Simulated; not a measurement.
# As2Sn2O9Cs2, a composed functional: a self-consistent calculation at fixed positions

Program: an electronic-structure code (development build), plane waves with its own PAW datasets. The cell is a known structure type with other elements put in, then strained and with its atoms displaced. It was generated, and needn't be a real material.

## Input

Lengths are in Å, energies in eV and positions fractional. Keys for the starting density, mixing and convergence are left out.

```yaml
crystal:
  lattice:
    - [7.254055, -0.005743, -0.003544]
    - [-0.751479, 8.271931, 0.003227]
    - [-1.580965, -1.656964, 4.520801]
  atoms:
    - { symbol: As, position: [0.845801, 0.276862, 0.139618] }
    - { symbol: As, position: [0.14873, 0.715871, 0.860712] }
    - { symbol: Sn, position: [0.730915, 0.47737, 0.696014] }
    - { symbol: Sn, position: [0.282225, 0.538919, 0.304858] }
    - { symbol: O, position: [0.774154, 0.275207, 0.419153] }
    - { symbol: O, position: [0.199432, 0.69419, 0.555566] }
    - { symbol: O, position: [0.771542, 0.123905, 0.89887] }
    - { symbol: O, position: [0.232223, 0.899499, 0.118845] }
    - { symbol: O, position: [0.768383, 0.430481, 0.052426] }
    - { symbol: O, position: [0.247239, 0.559954, 0.965347] }
    - { symbol: O, position: [0.914372, 0.657949, 0.764128] }
    - { symbol: O, position: [0.087593, 0.319292, 0.213535] }
    - { symbol: O, position: [0.51324, 0.507956, 0.542522] }
    - { symbol: Cs, position: [0.69974, 0.843756, 0.284201] }
    - { symbol: Cs, position: [0.293388, 0.146599, 0.725222] }
kpoints:
  mp_grid: { grid: [3, 3, 4], shift: [0.0, 0.5, 0.5] }
magnetization:
  spin_polarized: false
scf:
  occupations: { method: gaussian, width: 0.1216 }
  lower_state_search: "off"
hamiltonian:
  pseudopotentials: { kind: paw }
  xc: { exchange: r2scan, correlation: pbe }
basis:
  ecutwfc: 500
```

## Result

- Free energy: -38281.9767 eV per cell, -2552.1318 eV per atom (its zero depends on the PAW datasets)
- Energy extrapolated to zero smearing: -38281.9676 eV per cell
- Valence electrons: 130
- k-points at the start of the run: 18
- Spin: not polarised

Electrons near each atom are the smooth valence density's integral over a sphere (radii in Å: As 1.40, Sn 1.40, O 0.95, Cs 1.40). The spheres may overlap, only waves up to 11 Å⁻¹ are summed, and the values aren't ionic charges.

| Atom | Electrons |
|---|---|
| As 1 | 19.22 |
| As 2 | 17.77 |
| Sn 3 | 14.29 |
| Sn 4 | 13.86 |
| O 5 | 5.95 |
| O 6 | 6.03 |
| O 7 | 6.37 |
| O 8 | 5.87 |
| O 9 | 6.11 |
| O 10 | 6.09 |
| O 11 | 6.13 |
| O 12 | 5.93 |
| O 13 | 6.19 |
| Cs 14 | 6.70 |
| Cs 15 | 6.70 |

Long-wave Fourier components of the smooth valence density, as its integral over the cell times exp(-iG·r), in electrons:

| h k l | d, Å | Re | Im |
|---|---|---|---|
| 0 1 0 | 7.766 | -37.3 | -0.06 |
| 1 0 0 | 6.748 | 16.5 | 0.88 |
| 1 -1 0 | 5.698 | -32.9 | 0.11 |
| 0 1 -1 | 4.667 | 22.8 | 0.04 |
| 1 1 0 | 4.649 | 30.8 | -0.99 |
| 1 0 -1 | 4.588 | 16.6 | -0.58 |
| 0 0 1 | 4.521 | 11.8 | -0.29 |
| 1 1 -1 | 4.376 | 10.6 | 1.19 |
| 0 2 0 | 3.883 | -6.25 | -5.82 |
| 1 -2 0 | 3.706 | -5.96 | -1.17 |
| 1 -1 -1 | 3.629 | -50.3 | -0.67 |
| 0 2 -1 | 3.626 | -34.1 | -1.49 |
| 1 -1 1 | 3.460 | 14.3 | 2.74 |
| 0 1 1 | 3.428 | -9.98 | -5.04 |

This state isn't known to be the ground state.
